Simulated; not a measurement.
# Sc4Co8, LDA: a self-consistent calculation at fixed positions

Program: an electronic-structure code (development build), plane waves with its own PAW datasets. The cell is strained, with displaced atoms. It was generated, and needn't be a real material.

## Input

Lengths are in Å, energies in eV and positions fractional. Keys for the starting density, mixing and convergence are left out.

```yaml
crystal:
  lattice:
    - [-3.457984, -0.009049, 3.531372]
    - [3.420327, 0.00637, 3.493715]
    - [0.015419, 6.947487, -0.002679]
  atoms:
    - { symbol: Sc, position: [0.996984, 0.994116, 0.981436] }
    - { symbol: Sc, position: [0.522551, 0.508036, 0.514437] }
    - { symbol: Sc, position: [0.988276, 0.491417, 0.2228] }
    - { symbol: Sc, position: [0.47041, 0.021141, 0.745018] }
    - { symbol: Co, position: [0.980075, 0.260263, 0.63429] }
    - { symbol: Co, position: [0.469316, 0.729708, 0.109643] }
    - { symbol: Co, position: [0.276461, 0.512001, 0.874105] }
    - { symbol: Co, position: [0.74502, 0.019731, 0.370233] }
    - { symbol: Co, position: [0.238263, 0.983519, 0.359038] }
    - { symbol: Co, position: [0.76416, 0.531967, 0.878636] }
    - { symbol: Co, position: [0.026551, 0.752262, 0.6186] }
    - { symbol: Co, position: [0.517018, 0.250972, 0.135792] }
kpoints:
  mp_grid: { grid: [4, 4, 3], shift: [0.0, 0.5, 0.5] }
magnetization:
  spin_polarized: false
scf:
  occupations: { method: fermi_dirac }
  lower_state_search: "off"
hamiltonian:
  pseudopotentials: { kind: paw }
  xc: lda
basis:
  ecutwfc: 420
```

## Result

- Free energy: -48861.6729 eV per cell, -4071.8061 eV per atom (its zero depends on the PAW datasets)
- Energy extrapolated to zero smearing: -48861.4085 eV per cell
- Valence electrons: 180
- k-points at the start of the run: 24
- Spin: not polarised

Electrons near each atom are the smooth valence density's integral over a sphere (radii in Å: Sc 1.40, Co 1.39). The spheres may overlap, only waves up to 11 Å⁻¹ are summed, and the values aren't ionic charges.

| Atom | Electrons |
|---|---|
| Sc 1 | 9.70 |
| Sc 2 | 9.65 |
| Sc 3 | 9.67 |
| Sc 4 | 9.68 |
| Co 5 | 16.90 |
| Co 6 | 17.03 |
| Co 7 | 17.12 |
| Co 8 | 16.90 |
| Co 9 | 16.85 |
| Co 10 | 17.00 |
| Co 11 | 16.92 |
| Co 12 | 16.97 |

Long-wave Fourier components of the smooth valence density, as its integral over the cell times exp(-iG·r), in electrons:

| h k l | d, Å | Re | Im |
|---|---|---|---|
| 0 0 1 | 6.947 | 3.53 | 1.13 |
| 1 0 0 | 4.941 | -0.24 | -1.29 |
| 0 1 0 | 4.888 | -2.67 | 2.89 |
| 1 0 -1 | 4.034 | -25.1 | -25.0 |
| 1 0 1 | 4.020 | -22.8 | 21.5 |
| 0 1 1 | 4.003 | -28.9 | -21.3 |
| 0 1 -1 | 3.993 | -22.7 | 28.2 |
| 1 1 0 | 3.512 | 12.1 | -1.53 |
| 0 0 2 | 3.474 | -2.66 | -2.26 |
| 1 -1 0 | 3.439 | -6.27 | -3.31 |
| 1 1 -1 | 3.135 | -3.37 | 2.10 |
| 1 1 1 | 3.134 | -0.07 | -4.51 |
| 1 -1 -1 | 3.087 | 5.42 | -1.42 |
| 1 -1 1 | 3.077 | 2.81 | 5.63 |

This state isn't known to be the ground state.
